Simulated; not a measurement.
# Ba2S6, a composed functional: a self-consistent calculation at fixed positions

Program: an electronic-structure code (development build), plane waves with its own PAW datasets. The cell is a known structure type with other elements put in, then strained and with its atoms displaced. It was generated, and needn't be a real material.

## Input

Lengths are in Å, energies in eV and positions fractional. Keys for the starting density, mixing and convergence are left out.

```yaml
crystal:
  lattice:
    - [6.960448, -0.005365, -0.001178]
    - [-0.005365, 6.934172, 0.034769]
    - [-0.000687, 0.020285, 4.079483]
  atoms:
    - { symbol: Ba, position: [0.995878, 0.990002, 5.5e-05] }
    - { symbol: Ba, position: [0.517333, 0.510699, 0.036187] }
    - { symbol: S, position: [0.192915, 0.699918, 0.480559] }
    - { symbol: S, position: [0.684073, 0.819867, 0.520592] }
    - { symbol: S, position: [0.802516, 0.313763, 0.510528] }
    - { symbol: S, position: [0.297624, 0.205438, 0.531655] }
    - { symbol: S, position: [0.009359, 0.4868, 0.19631] }
    - { symbol: S, position: [0.52744, 0.010662, 0.796961] }
kpoints:
  mp_grid: { grid: [3, 3, 5], shift: [0.0, 0.0, 0.5] }
magnetization:
  spin_polarized: false
scf:
  occupations: { method: fermi_dirac, width: 0.0692 }
  lower_state_search: "off"
hamiltonian:
  pseudopotentials: { kind: paw }
  xc: { exchange: b88, correlation: pbe }
basis:
  ecutwfc: 420
```

## Result

- Free energy: -17387.4485 eV per cell, -2173.4311 eV per atom (its zero depends on the PAW datasets)
- Energy extrapolated to zero smearing: -17387.4485 eV per cell
- Valence electrons: 56
- k-points at the start of the run: 23
- Spin: not polarised

Electrons near each atom are the smooth valence density's integral over a sphere (radii in Å: Ba 1.40, S 1.32). The spheres may overlap, only waves up to 11 Å⁻¹ are summed, and the values aren't ionic charges.

| Atom | Electrons |
|---|---|
| Ba 1 | 7.37 |
| Ba 2 | 7.37 |
| S 3 | 5.24 |
| S 4 | 5.44 |
| S 5 | 5.25 |
| S 6 | 5.18 |
| S 7 | 5.18 |
| S 8 | 5.33 |

Long-wave Fourier components of the smooth valence density, as its integral over the cell times exp(-iG·r), in electrons:

| h k l | d, Å | Re | Im |
|---|---|---|---|
| 1 0 0 | 6.960 | 0.00 | 1.44 |
| 0 1 0 | 6.934 | 0.02 | 0.10 |
| 1 -1 0 | 4.916 | 1.91 | 0.95 |
| 1 1 0 | 4.909 | 1.97 | 0.37 |
| 0 0 1 | 4.079 | -2.48 | -0.10 |
| 0 1 1 | 3.531 | 0.86 | 7.82 |
| 1 0 -1 | 3.520 | 1.31 | 6.03 |
| 1 0 1 | 3.519 | -0.64 | -4.61 |
| 0 1 -1 | 3.501 | -0.84 | -6.79 |
| 2 0 0 | 3.480 | 4.69 | -2.84 |
| 0 2 0 | 3.467 | 5.04 | 1.25 |
| 1 -1 -1 | 3.151 | 6.87 | -0.39 |
| 1 1 1 | 3.148 | 6.14 | -2.09 |
| 1 -1 1 | 3.128 | 6.84 | -0.26 |

This state isn't known to be the ground state.
